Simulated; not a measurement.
# Pd2Si2Y, a composed functional: a self-consistent calculation at fixed positions

Program: an electronic-structure code (development build), plane waves with its own PAW datasets. The cell is a known structure type with other elements put in, at an estimated volume. It was generated, and needn't be a real material.

## Input

Lengths are in Å, energies in eV and positions fractional. Keys for the starting density, mixing and convergence are left out.

```yaml
crystal:
  lattice:
    - [0.0, 4.080643, 0.0]
    - [4.080643, 0.0, 0.0]
    - [2.040321, 2.040321, -4.883052]
  atoms:
    - { symbol: Pd, position: [0.75, 0.25, 0.5] }
    - { symbol: Pd, position: [0.25, 0.75, 0.5] }
    - { symbol: Si, position: [0.37, 0.37, 0.26] }
    - { symbol: Si, position: [0.63, 0.63, 0.74] }
    - { symbol: "Y", position: [0.0, 0.0, 0.0] }
kpoints:
  mp_grid: { grid: [3, 3, 3], shift: [0, 0, 0] }
magnetization:
  spin_polarized: false
scf:
  occupations: { method: fermi_dirac }
hamiltonian:
  pseudopotentials: { kind: paw }
  xc:
    exchange: pbe
    correlation: pbe
    exx: { coeff: 0.38, omega: 0.164 }
basis:
  ecutwfc: 420
```

## Result

The hybrid ran on the mesh above. Its free energy and density were then corrected to a 5×5×4 mesh, by adding the change that a PBE run showed between the two meshes.

- Free energy: -19083.8511 eV per cell, -3816.7702 eV per atom (its zero depends on the PAW datasets)
- Valence electrons: 55
- k-points at the start of the run: 6
- Spin: not polarised

Electrons near each atom are the smooth valence density's integral over a sphere (radii in Å: Pd 1.40, Si 1.40, Y 1.40). The spheres may overlap, only waves up to 11 Å⁻¹ are summed, and the values aren't ionic charges.

| Atom | Electrons |
|---|---|
| Pd 1 | 17.87 |
| Pd 2 | 17.87 |
| Si 3 | 3.88 |
| Si 4 | 3.88 |
| Y 5 | 8.79 |

Long-wave Fourier components of the smooth valence density, as its integral over the cell times exp(-iG·r), in electrons:

| h k l | d, Å | Re | Im |
|---|---|---|---|
| 0 0 1 | 4.883 | -22.6 | 0.00 |
| 0 1 0 | 3.765 | 4.08 | 0.00 |
| 0 1 1 | 3.765 | 4.08 | 0.00 |
| 1 0 0 | 3.765 | 4.08 | 0.00 |
| 1 0 1 | 3.765 | 4.08 | 0.00 |
| 1 1 1 | 2.885 | -15.9 | 0.00 |
| 1 -1 0 | 2.885 | -15.9 | 0.00 |
| 0 1 2 | 2.545 | 5.06 | 0.00 |
| 0 1 -1 | 2.545 | 5.06 | 0.00 |
| 1 0 2 | 2.545 | 5.06 | 0.00 |
| 1 0 -1 | 2.545 | 5.06 | 0.00 |
| 1 1 0 | 2.484 | 23.6 | 0.00 |
| 1 1 2 | 2.484 | 23.6 | 0.00 |
| 1 -1 1 | 2.484 | 23.6 | 0.00 |

This state isn't known to be the ground state.
